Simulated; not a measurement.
# NdTaBa2O6, r2SCAN +U: a self-consistent calculation at fixed positions

Program: an electronic-structure code (development build), plane waves with its own PAW datasets. The cell is a known structure type with other elements put in, at an estimated volume. It was generated, and needn't be a real material.

## Input

Lengths are in Å, energies in eV and positions fractional. Keys for the starting density, mixing and convergence are left out.

```yaml
crystal:
  lattice:
    - [0.0, 4.41389484, 4.41389484]
    - [4.41389484, 0.0, 4.41389484]
    - [4.41389484, 4.41389484, 0.0]
  atoms:
    - { symbol: Nd, position: [0.0, 0.0, 0.0], spin: 3.0 }
    - { symbol: Ta, position: [0.5, 0.5, 0.5] }
    - { symbol: Ba, position: [0.25, 0.25, 0.25] }
    - { symbol: Ba, position: [0.75, 0.75, 0.75] }
    - { symbol: O, position: [0.725424491, 0.274575509, 0.274575509] }
    - { symbol: O, position: [0.274575509, 0.725424491, 0.725424491] }
    - { symbol: O, position: [0.274575509, 0.725424491, 0.274575509] }
    - { symbol: O, position: [0.725424491, 0.274575509, 0.725424491] }
    - { symbol: O, position: [0.274575509, 0.274575509, 0.725424491] }
    - { symbol: O, position: [0.725424491, 0.725424491, 0.274575509] }
kpoints:
  mp_grid: { grid: [4, 4, 4], shift: [0.0, 0.0, 0.0] }
magnetization:
  spin_polarized: true
scf:
  occupations: { method: fermi_dirac, width: 0.0233 }
hamiltonian:
  pseudopotentials: { kind: paw }
  xc: r2scan
  hubbard:
    projectors: all-electron-ortho-atomic
    sites: [{ species: Nd, l: f, u_eff: 4.78 }]
basis:
  ecutwfc: 500
```

## Result

- Free energy: -32647.2974 eV per cell, -3264.7297 eV per atom (its zero depends on the PAW datasets)
- Energy extrapolated to zero smearing: -32647.2974 eV per cell
- Valence electrons: 83
- k-points at the start of the run: 36 (the crystal's symmetry wasn't imposed)
- Spin: collinear
- Total spin moment of the cell: about 3.0 μB

Electrons near each atom are the smooth valence density's integral over a sphere (radii in Å: Nd 1.40, Ta 1.40, Ba 1.40, O 0.95). The spheres may overlap, only waves up to 11 Å⁻¹ are summed, and the values aren't ionic charges. The spin moments are the program's own, from other spheres that don't overlap.

| Atom | Electrons | Spin moment, μB |
|---|---|---|
| Nd 1 | 11.44 | 2.93 |
| Ta 2 | 11.84 | 0.00 |
| Ba 3 | 7.28 | 0.00 |
| Ba 4 | 7.28 | 0.00 |
| O 5 | 5.72 | -0.01 |
| O 6 | 5.72 | -0.01 |
| O 7 | 5.72 | -0.01 |
| O 8 | 5.72 | -0.01 |
| O 9 | 5.72 | -0.01 |
| O 10 | 5.72 | -0.01 |

Eigenvalues of the Hubbard occupation matrices (spin up; spin down):

- Nd 1 4f: 0.00 0.02 0.02 0.02 1.00 1.00 1.00; 0.00 0.01 0.01 0.01 0.02 0.02 0.02

Long-wave Fourier components of the smooth valence density, as its integral over the cell times exp(-iG·r), in electrons:

| h k l | d, Å | Re | Im |
|---|---|---|---|
| 0 0 1 | 5.097 | -4.64 | 0.00 |
| 0 1 0 | 5.097 | -4.64 | 0.00 |
| 1 0 0 | 5.097 | -4.64 | 0.00 |
| 1 1 1 | 5.097 | -4.64 | 0.00 |
| 0 1 1 | 4.414 | 18.2 | 0.00 |
| 1 0 1 | 4.414 | 18.2 | 0.00 |
| 1 1 0 | 4.414 | 18.2 | 0.00 |
| 1 2 1 | 3.121 | 12.3 | 0.00 |
| 2 1 1 | 3.121 | 12.3 | 0.00 |
| 0 1 -1 | 3.121 | 12.3 | 0.00 |
| 1 0 -1 | 3.121 | 12.3 | 0.00 |
| 1 1 2 | 3.121 | 12.3 | 0.00 |
| 1 -1 0 | 3.121 | 12.3 | 0.00 |
| 0 1 2 | 2.662 | 1.22 | 0.00 |

This state isn't known to be the ground state. An open f shell has many self-consistent states, and a run often ends in a higher one.
